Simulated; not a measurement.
# CuSmO2, a composed functional: a self-consistent calculation at fixed positions

Program: an electronic-structure code (development build), plane waves with its own PAW datasets. The cell is strained, with displaced atoms. It was generated, and needn't be a real material.

## Input

Lengths are in Å, energies in eV and positions fractional. Keys for the starting density, mixing and convergence are left out.

```yaml
crystal:
  lattice:
    - [1.879861, 3.296625, 0.024325]
    - [-1.820482, 3.262342, -0.003904]
    - [0.024118, -2.167982, 5.807079]
  atoms:
    - { symbol: Cu, position: [0.981335, 0.00645, 0.993975] }
    - { symbol: Sm, position: [0.473261, 0.5051, 0.505632] }
    - { symbol: O, position: [0.125651, 0.089326, 0.309525] }
    - { symbol: O, position: [0.885325, 0.904959, 0.68115] }
kpoints:
  mp_grid: { grid: [6, 6, 3], shift: [0.0, 0.5, 0.5] }
magnetization:
  spin_polarized: false
scf:
  occupations: { method: fermi_dirac, width: 0.0728 }
  lower_state_search: "off"
hamiltonian:
  pseudopotentials: { kind: paw }
  xc: { exchange: { rpbe: 0.31, rpw86: 0.69 }, correlation: pbe }
basis:
  ecutwfc: 420
```

## Result

- Free energy: -16080.0678 eV per cell, -4020.0170 eV per atom (its zero depends on the PAW datasets)
- Energy extrapolated to zero smearing: -16079.9137 eV per cell
- Valence electrons: 47
- k-points at the start of the run: 54
- Spin: not polarised

Electrons near each atom are the smooth valence density's integral over a sphere (radii in Å: Cu 1.40, Sm 1.40, O 0.95). The spheres may overlap, only waves up to 11 Å⁻¹ are summed, and the values aren't ionic charges.

| Atom | Electrons |
|---|---|
| Cu 1 | 18.98 |
| Sm 2 | 13.68 |
| O 3 | 5.66 |
| O 4 | 5.70 |

Long-wave Fourier components of the smooth valence density, as its integral over the cell times exp(-iG·r), in electrons:

| h k l | d, Å | Re | Im |
|---|---|---|---|
| 0 0 1 | 5.813 | -0.02 | 0.97 |
| 1 1 -1 | 3.219 | 13.4 | -1.35 |
| 1 0 0 | 3.202 | 12.6 | -0.02 |
| 0 1 0 | 3.139 | 13.6 | -0.16 |
| 1 1 0 | 3.075 | 25.5 | 2.28 |
| 1 0 -1 | 3.027 | 26.2 | 2.71 |
| 0 1 -1 | 3.012 | 24.7 | -1.13 |
| 0 0 2 | 2.907 | 16.7 | 0.13 |
| 1 0 1 | 2.625 | 13.4 | 3.15 |
| 1 1 -2 | 2.613 | 13.9 | 2.09 |
| 0 1 1 | 2.566 | 14.1 | -0.84 |
| 1 1 1 | 2.396 | -1.35 | 0.73 |
| 0 1 -2 | 2.369 | -1.16 | -1.47 |
| 1 0 -2 | 2.358 | -1.03 | -0.35 |

A later search on this cell and these settings reached a state 7.5 meV per atom lower, so the state above isn't the ground state.
